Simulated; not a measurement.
# K2O4Cl2, a composed functional: a self-consistent calculation at fixed positions

Program: an electronic-structure code (development build), plane waves with its own PAW datasets. The cell is a crystal's, with a point defect. It was generated, and needn't be a real material.

## Input

Lengths are in Å, energies in eV and positions fractional. Keys for the starting density, mixing and convergence are left out.

```yaml
crystal:
  lattice:
    - [2.98527, 3.227861, -0.139237]
    - [3.012059, -3.253662, 0.119446]
    - [0.023756, 0.299056, -7.072813]
  atoms:
    - { symbol: K, position: [0.004093, 0.9933, 0.002627] }
    - { symbol: K, position: [0.008855, 0.988292, 0.506858] }
    - { symbol: O, position: [0.46035, 0.52775, 0.752066] }
    - { symbol: Cl, position: [0.536798, 0.451848, 0.247082] }
    - { symbol: Cl, position: [0.11722, 0.483461, 0.750431] }
    - { symbol: O, position: [0.871353, 0.53253, 0.246068] }
    - { symbol: O, position: [0.486799, 0.122538, 0.248721] }
    - { symbol: O, position: [0.527739, 0.892918, 0.751927] }
kpoints:
  mp_grid: { grid: [4, 4, 3], shift: [0.5, 0.5, 0.0] }
magnetization:
  spin_polarized: false
scf:
  occupations: { method: fermi_dirac }
  lower_state_search: "off"
hamiltonian:
  pseudopotentials: { kind: paw }
  xc: { exchange: { b88: 0.47, rpbe: 0.53 }, correlation: lyp }
basis:
  ecutwfc: 420
```

## Result

- Free energy: -7526.9757 eV per cell, -940.8720 eV per atom (its zero depends on the PAW datasets)
- Energy extrapolated to zero smearing: -7526.9654 eV per cell
- Valence electrons: 56
- k-points at the start of the run: 24
- Spin: not polarised

Electrons near each atom are the smooth valence density's integral over a sphere (radii in Å: K 1.40, O 0.95, Cl 1.28). The spheres may overlap, only waves up to 11 Å⁻¹ are summed, and the values aren't ionic charges.

| Atom | Electrons |
|---|---|
| K 1 | 7.90 |
| K 2 | 7.90 |
| O 3 | 5.81 |
| Cl 4 | 8.18 |
| Cl 5 | 7.04 |
| O 6 | 5.92 |
| O 7 | 5.97 |
| O 8 | 5.47 |

Long-wave Fourier components of the smooth valence density, as the integral over the cell of the density times exp(-iG·r), in electrons:

| h k l | d, Å | Re | Im |
|---|---|---|---|
| 0 0 1 | 7.055 | 0.47 | 0.19 |
| 0 1 0 | 4.416 | 1.40 | 0.48 |
| 1 0 0 | 4.377 | 0.34 | 0.26 |
| 0 1 -1 | 3.832 | 7.03 | -0.59 |
| 1 0 1 | 3.825 | 7.30 | -0.13 |
| 0 1 1 | 3.661 | -7.23 | 0.24 |
| 1 0 -1 | 3.622 | -7.29 | 0.86 |
| 0 0 2 | 3.528 | -15.7 | -0.89 |
| 1 -1 0 | 3.232 | 6.86 | -2.21 |
| 1 -1 1 | 3.034 | -16.4 | 1.49 |
| 1 1 0 | 2.998 | 3.71 | 0.94 |
| 1 -1 -1 | 2.851 | 15.5 | -1.26 |
| 1 0 2 | 2.832 | 19.6 | -2.15 |
| 0 1 -2 | 2.827 | 17.3 | 0.88 |

This state isn't known to be the ground state.
